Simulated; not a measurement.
# S2NdCs, PBE: a self-consistent calculation at fixed positions

Program: an electronic-structure code (development build), plane waves with its own PAW datasets. The cell is a known structure type with other elements put in, then strained and with its atoms displaced. It was generated, and needn't be a real material.

## Input

Lengths are in Å, energies in eV and positions fractional. Keys for the starting density, mixing and convergence are left out.

```yaml
crystal:
  lattice:
    - [2.118762, 3.689204, -0.03989]
    - [-2.138961, 3.700866, -0.037238]
    - [0.001892, -2.544627, 7.858137]
  atoms:
    - { symbol: S, position: [0.24093, 0.319731, 0.708925] }
    - { symbol: S, position: [0.682711, 0.779879, 0.298831] }
    - { symbol: Nd, position: [0.398542, 0.527372, 0.428966] }
    - { symbol: Cs, position: [0.954759, 0.983521, 0.985127] }
kpoints:
  mp_grid: { grid: [5, 5, 3], shift: [0.5, 0.0, 0.0] }
magnetization:
  spin_polarized: false
scf:
  occupations: { method: fermi_dirac }
  lower_state_search: "off"
hamiltonian:
  pseudopotentials: { kind: paw }
  xc: pbe
basis:
  ecutwfc: 420
```

## Result

- Free energy: -14809.9126 eV per cell, -3702.4782 eV per atom (its zero depends on the PAW datasets)
- Energy extrapolated to zero smearing: -14809.5884 eV per cell
- Valence electrons: 35
- k-points at the start of the run: 38
- Spin: not polarised

Electrons near each atom are the smooth valence density's integral over a sphere (radii in Å: S 1.32, Nd 1.40, Cs 1.40). The spheres may overlap, only waves up to 11 Å⁻¹ are summed, and the values aren't ionic charges.

| Atom | Electrons |
|---|---|
| S 1 | 5.20 |
| S 2 | 5.50 |
| Nd 3 | 11.53 |
| Cs 4 | 6.73 |

Long-wave Fourier components of the smooth valence density, as its integral over the cell times exp(-iG·r), in electrons:

| h k l | d, Å | Re | Im |
|---|---|---|---|
| 0 0 1 | 7.831 | -6.63 | -4.33 |
| 0 0 2 | 3.916 | 3.31 | 7.83 |
| 1 1 -1 | 3.661 | 0.03 | 0.84 |
| 0 1 0 | 3.648 | -4.61 | 2.11 |
| 1 0 0 | 3.630 | -3.70 | -3.88 |
| 0 1 -1 | 3.537 | 4.32 | -2.70 |
| 1 0 -1 | 3.524 | 5.66 | 0.66 |
| 1 1 0 | 3.503 | 4.12 | 5.42 |
| 1 1 -2 | 3.157 | 13.3 | -2.22 |
| 0 1 1 | 3.116 | 15.2 | 0.59 |
| 1 0 1 | 3.103 | 11.7 | 8.43 |
| 0 1 -2 | 2.919 | 2.88 | 4.49 |
| 1 0 -2 | 2.914 | -0.03 | 2.87 |
| 1 1 1 | 2.875 | -1.46 | -3.68 |

This state isn't known to be the ground state.
